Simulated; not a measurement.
# Ni2S2Tl, r2SCAN +U: a self-consistent calculation at fixed positions

Program: an electronic-structure code (development build), plane waves with its own PAW datasets. The cell matches entry 1538745 of the Crystallography Open Database, at 0.975 times its volume per atom.

## Input

Lengths are in Å, energies in eV and positions fractional. Keys for the starting density, mixing and convergence are left out.

```yaml
crystal:
  lattice:
    - [-1.87987172, 1.87987172, 6.33068614]
    - [1.87987172, -1.87987172, 6.33068614]
    - [1.87987172, 1.87987172, -6.33068614]
  atoms:
    - { symbol: Ni, position: [0.75, 0.25, 0.5], spin: 2.0 }
    - { symbol: Ni, position: [0.25, 0.75, 0.5], spin: 2.0 }
    - { symbol: S, position: [0.36, 0.36, 0.0], spin: 0.0 }
    - { symbol: S, position: [0.64, 0.64, 0.0], spin: 0.0 }
    - { symbol: Tl, position: [0.0, 0.0, 0.0], spin: 0.0 }
kpoints:
  mp_grid: { grid: [5, 5, 7], shift: [0.0, 0.0, 0.0] }
magnetization:
  spin_polarized: true
scf:
  occupations: { method: tetrahedron }
hamiltonian:
  pseudopotentials: { kind: paw }
  xc: r2scan
  hubbard:
    projectors: all-electron-ortho-atomic
    sites: [{ species: Ni, l: d, u_eff: 2.84 }]
basis:
  ecutwfc: 500
```

## Result

- Free energy: -24960.4402 eV per cell, -4992.0880 eV per atom (its zero depends on the PAW datasets)
- Valence electrons: 61
- k-points at the start of the run: 88 (the crystal's symmetry wasn't imposed)
- Spin: collinear
- Total spin moment of the cell: about 3.0 μB

Electrons near each atom are the smooth valence density's integral over a sphere (radii in Å: Ni 1.38, S 1.32, Tl 1.40). The spheres may overlap, only waves up to 11 Å⁻¹ are summed, and the values aren't ionic charges. The spin moments are the program's own, from other spheres that don't overlap.

| Atom | Electrons | Spin moment, μB |
|---|---|---|
| Ni 1 | 17.76 | 1.18 |
| Ni 2 | 17.74 | 1.24 |
| S 3 | 5.48 | 0.19 |
| S 4 | 5.48 | 0.19 |
| Tl 5 | 11.23 | 0.03 |

Long-wave Fourier components of the smooth valence density, as its integral over the cell times exp(-iG·r), in electrons:

| h k l | d, Å | Re | Im |
|---|---|---|---|
| 1 1 -1 | 6.331 | -24.3 | 0.00 |
| 1 0 -1 | 3.604 | 3.81 | 0.00 |
| 0 1 0 | 3.604 | 3.81 | -0.03 |
| 0 1 -1 | 3.604 | 3.81 | 0.01 |
| 1 0 0 | 3.604 | 3.81 | 0.03 |
| 2 2 -2 | 3.165 | 29.8 | 0.00 |
| 2 1 -2 | 2.807 | 10.5 | -0.02 |
| 1 2 -2 | 2.807 | 10.5 | 0.01 |
| 1 2 -1 | 2.807 | 10.5 | 0.05 |
| 2 1 -1 | 2.807 | 10.5 | -0.04 |
| 0 0 1 | 2.659 | -15.4 | 0.01 |
| 1 -1 0 | 2.659 | -15.3 | -0.03 |
| 1 1 -2 | 2.451 | 29.2 | 0.00 |
| 2 0 -1 | 2.451 | 29.1 | 0.02 |

This state isn't known to be the ground state.
